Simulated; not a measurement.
# TlSc3B, a composed functional: a self-consistent calculation at fixed positions

Program: an electronic-structure code (development build), plane waves with its own PAW datasets. The cell is a slab in vacuum. It was generated, and needn't be a real material.

## Input

Lengths are in Å, energies in eV and positions fractional. Keys for the starting density, mixing and convergence are left out.

```yaml
crystal:
  lattice:
    - [6.373934, 0.0, 0.0]
    - [-0.109037, 4.451338, 0.0]
    - [0.0, 0.0, 14.059406]
  atoms:
    - { symbol: Tl, position: [0.865973, 0.970616, 0.050686] }
    - { symbol: Sc, position: [0.417193, 0.966088, 0.072055] }
    - { symbol: Sc, position: [0.148102, 0.544038, 0.180019] }
    - { symbol: Sc, position: [0.626779, 0.468863, 0.154783] }
    - { symbol: B, position: [0.38102, 0.520946, 0.062968] }
kpoints:
  mp_grid: { grid: [3, 4, 1], shift: [0.5, 0.5, 0.0] }
magnetization:
  spin_polarized: false
scf:
  occupations: { method: gaussian, width: 0.2621 }
  lower_state_search: "off"
hamiltonian:
  pseudopotentials: { kind: paw }
  xc: { exchange: r2scan, correlation: pbesol }
basis:
  ecutwfc: 500
```

## Result

- Free energy: -18056.9976 eV per cell, -3611.3995 eV per atom (its zero depends on the PAW datasets)
- Energy extrapolated to zero smearing: -18056.9148 eV per cell
- Valence electrons: 49
- k-points at the start of the run: 6
- Spin: not polarised

Electrons near each atom are the smooth valence density's integral over a sphere (radii in Å: Tl 1.40, Sc 1.40, B 1.15). The spheres may overlap, only waves up to 11 Å⁻¹ are summed, and the values aren't ionic charges.

| Atom | Electrons |
|---|---|
| Tl 1 | 11.32 |
| Sc 2 | 9.80 |
| Sc 3 | 9.46 |
| Sc 4 | 9.72 |
| B 5 | 3.01 |

Long-wave Fourier components of the smooth valence density, as its integral over the cell times exp(-iG·r), in electrons:

| h k l | d, Å | Re | Im |
|---|---|---|---|
| 0 0 1 | 14.059 | 34.8 | -28.1 |
| 0 0 2 | 7.030 | 7.49 | -33.0 |
| 1 0 0 | 6.372 | -3.80 | 1.03 |
| 1 0 1 | 5.804 | -4.71 | 4.92 |
| 1 0 -1 | 5.804 | -1.96 | 0.01 |
| 1 0 2 | 4.721 | -1.18 | 9.08 |
| 1 0 -2 | 4.721 | -1.60 | -0.48 |
| 0 0 3 | 4.686 | -8.24 | -18.5 |
| 0 1 0 | 4.451 | -0.64 | 4.50 |
| 0 1 1 | 4.244 | 7.76 | 11.1 |
| 0 1 -1 | 4.244 | 3.51 | -4.01 |
| 1 0 3 | 3.775 | 5.09 | 8.53 |
| 1 0 -3 | 3.775 | -0.62 | -2.23 |
| 0 1 2 | 3.761 | 19.1 | 4.73 |

This state isn't known to be the ground state.
